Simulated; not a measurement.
# Pd2, a composed functional: a self-consistent calculation at fixed positions

Program: an electronic-structure code (development build), plane waves with its own PAW datasets. The cell is a known structure type with other elements put in, at an estimated volume. It was generated, and needn't be a real material.

## Input

Lengths are in Å, energies in eV and positions fractional. Keys for the starting density, mixing and convergence are left out.

```yaml
crystal:
  lattice:
    - [1.340141, 2.321188, 0.0]
    - [-1.340141, 2.321188, 0.0]
    - [0.0, 0.0, 4.510266]
  atoms:
    - { symbol: Pd, position: [0.33333, 0.33334, 0.75] }
    - { symbol: Pd, position: [0.66667, 0.66666, 0.25] }
kpoints:
  mp_grid: { grid: [8, 8, 4], shift: [0.0, 0.0, 0.0] }
magnetization:
  spin_polarized: false
scf:
  occupations: { method: fermi_dirac }
  lower_state_search: "off"
hamiltonian:
  pseudopotentials: { kind: paw }
  xc: { exchange: r2scan, correlation: pbe }
basis:
  ecutwfc: 500
```

## Result

- Free energy: -13970.6006 eV per cell, -6985.3003 eV per atom (its zero depends on the PAW datasets)
- Energy extrapolated to zero smearing: -13970.5435 eV per cell
- Valence electrons: 36
- k-points at the start of the run: 30
- Spin: not polarised

Electrons near each atom are the smooth valence density's integral over a sphere (radii in Å: Pd 1.40). The spheres may overlap, only waves up to 11 Å⁻¹ are summed, and the values aren't ionic charges.

| Atom | Electrons |
|---|---|
| Pd 1 | 17.49 |
| Pd 2 | 17.49 |

Long-wave Fourier components of the smooth valence density, as its integral over the cell times exp(-iG·r), in electrons:

| h k l | d, Å | Re | Im |
|---|---|---|---|
| 0 1 0 | 2.321 | -9.07 | 0.00 |
| 1 0 0 | 2.321 | -9.07 | 0.00 |
| 1 1 0 | 2.321 | -9.07 | 0.00 |
| 0 0 2 | 2.255 | -17.5 | 0.00 |
| 0 1 1 | 2.064 | 13.5 | 0.00 |
| 0 1 -1 | 2.064 | -13.5 | 0.00 |
| 1 0 1 | 2.064 | 13.5 | 0.00 |
| 1 0 -1 | 2.064 | -13.5 | 0.00 |
| 1 1 1 | 2.064 | -13.5 | 0.00 |
| 1 1 -1 | 2.064 | 13.5 | 0.00 |
| 0 1 2 | 1.617 | 5.05 | 0.00 |
| 0 1 -2 | 1.617 | 5.05 | 0.00 |
| 1 0 2 | 1.617 | 5.05 | 0.00 |
| 1 0 -2 | 1.617 | 5.05 | 0.00 |

This state isn't known to be the ground state.
